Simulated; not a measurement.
# Lu4Cl4O8H8, r2SCAN: a self-consistent calculation at fixed positions

Program: an electronic-structure code (development build), plane waves with its own PAW datasets. The cell is strained, with displaced atoms. It was generated, and needn't be a real material.

## Input

Lengths are in Å, energies in eV and positions fractional. Keys for the starting density, mixing and convergence are left out.

```yaml
crystal:
  lattice:
    - [6.204781, -0.090445, 0.026365]
    - [-0.102771, 6.972239, 0.060538]
    - [-1.665054, 0.079207, 6.30081]
  atoms:
    - { symbol: Lu, position: [0.277127, 0.129035, 0.09999] }
    - { symbol: Lu, position: [0.279774, 0.623998, 0.108508] }
    - { symbol: Lu, position: [0.724641, 0.377142, 0.895366] }
    - { symbol: Lu, position: [0.722134, 0.872711, 0.888261] }
    - { symbol: Cl, position: [0.224765, 0.379387, 0.416114] }
    - { symbol: Cl, position: [0.229237, 0.877969, 0.423454] }
    - { symbol: Cl, position: [0.773275, 0.132176, 0.580971] }
    - { symbol: Cl, position: [0.774276, 0.631386, 0.590507] }
    - { symbol: O, position: [0.103518, 0.382994, 0.914778] }
    - { symbol: O, position: [0.106565, 0.870418, 0.914618] }
    - { symbol: O, position: [0.900197, 0.118515, 0.100207] }
    - { symbol: O, position: [0.898427, 0.61978, 0.094296] }
    - { symbol: H, position: [0.124695, 0.376269, 0.767577] }
    - { symbol: H, position: [0.122806, 0.873965, 0.752759] }
    - { symbol: H, position: [0.854626, 0.121949, 0.236043] }
    - { symbol: H, position: [0.856704, 0.620263, 0.236486] }
    - { symbol: O, position: [0.540469, 0.373182, 0.153694] }
    - { symbol: O, position: [0.530536, 0.864846, 0.15418] }
    - { symbol: O, position: [0.455738, 0.117163, 0.835649] }
    - { symbol: O, position: [0.461915, 0.625036, 0.839413] }
    - { symbol: H, position: [0.651755, 0.371642, 0.29719] }
    - { symbol: H, position: [0.629717, 0.88737, 0.30134] }
    - { symbol: H, position: [0.347403, 0.120587, 0.706101] }
    - { symbol: H, position: [0.364907, 0.621083, 0.71243] }
kpoints:
  mp_grid: { grid: [3, 3, 3], shift: [0.0, 0.0, 0.0] }
magnetization:
  spin_polarized: false
scf:
  occupations: { method: gaussian, width: 0.0113 }
  lower_state_search: "off"
hamiltonian:
  pseudopotentials: { kind: paw }
  xc: r2scan
basis:
  ecutwfc: 500
```

## Result

- Free energy: -68017.5800 eV per cell, -2834.0658 eV per atom (its zero depends on the PAW datasets)
- Energy extrapolated to zero smearing: -68017.5800 eV per cell
- Valence electrons: 184
- k-points at the start of the run: 14
- Spin: not polarised

Electrons near each atom are the smooth valence density's integral over a sphere (radii in Å: Lu 1.40, Cl 1.28, O 0.95, H 0.66). The spheres may overlap, only waves up to 11 Å⁻¹ are summed, and the values aren't ionic charges.

| Atom | Electrons |
|---|---|
| Lu 1 | 22.91 |
| Lu 2 | 22.98 |
| Lu 3 | 22.92 |
| Lu 4 | 22.89 |
| Cl 5 | 6.29 |
| Cl 6 | 6.28 |
| Cl 7 | 6.29 |
| Cl 8 | 6.31 |
| O 9 | 5.93 |
| O 10 | 5.85 |
| O 11 | 5.90 |
| O 12 | 5.89 |
| H 13 | 0.96 |
| H 14 | 0.79 |
| H 15 | 0.98 |
| H 16 | 0.91 |
| O 17 | 5.90 |
| O 18 | 5.89 |
| O 19 | 5.95 |
| O 20 | 6.01 |
| H 21 | 0.94 |
| H 22 | 0.94 |
| H 23 | 1.13 |
| H 24 | 1.27 |

Long-wave Fourier components of the smooth valence density, as its integral over the cell times exp(-iG·r), in electrons:

| h k l | d, Å | Re | Im |
|---|---|---|---|
| 0 1 0 | 6.969 | -1.29 | 0.72 |
| 0 0 1 | 6.307 | 80.2 | 0.86 |
| 1 0 0 | 6.004 | -15.5 | -0.50 |
| 1 0 -1 | 5.024 | 36.1 | -0.33 |
| 0 1 1 | 4.718 | -2.35 | 0.88 |
| 0 1 -1 | 4.636 | -0.27 | -1.45 |
| 1 -1 0 | 4.604 | 0.18 | 0.44 |
| 1 1 0 | 4.496 | -0.65 | -1.26 |
| 1 -1 -1 | 4.143 | -0.42 | -1.22 |
| 1 1 -1 | 4.011 | -1.37 | 0.92 |
| 1 0 1 | 3.889 | -51.7 | -1.43 |
| 0 2 0 | 3.485 | -0.20 | -0.04 |
| 1 -1 1 | 3.403 | 1.78 | -0.32 |
| 1 1 1 | 3.389 | -0.10 | -3.16 |

This state isn't known to be the ground state.
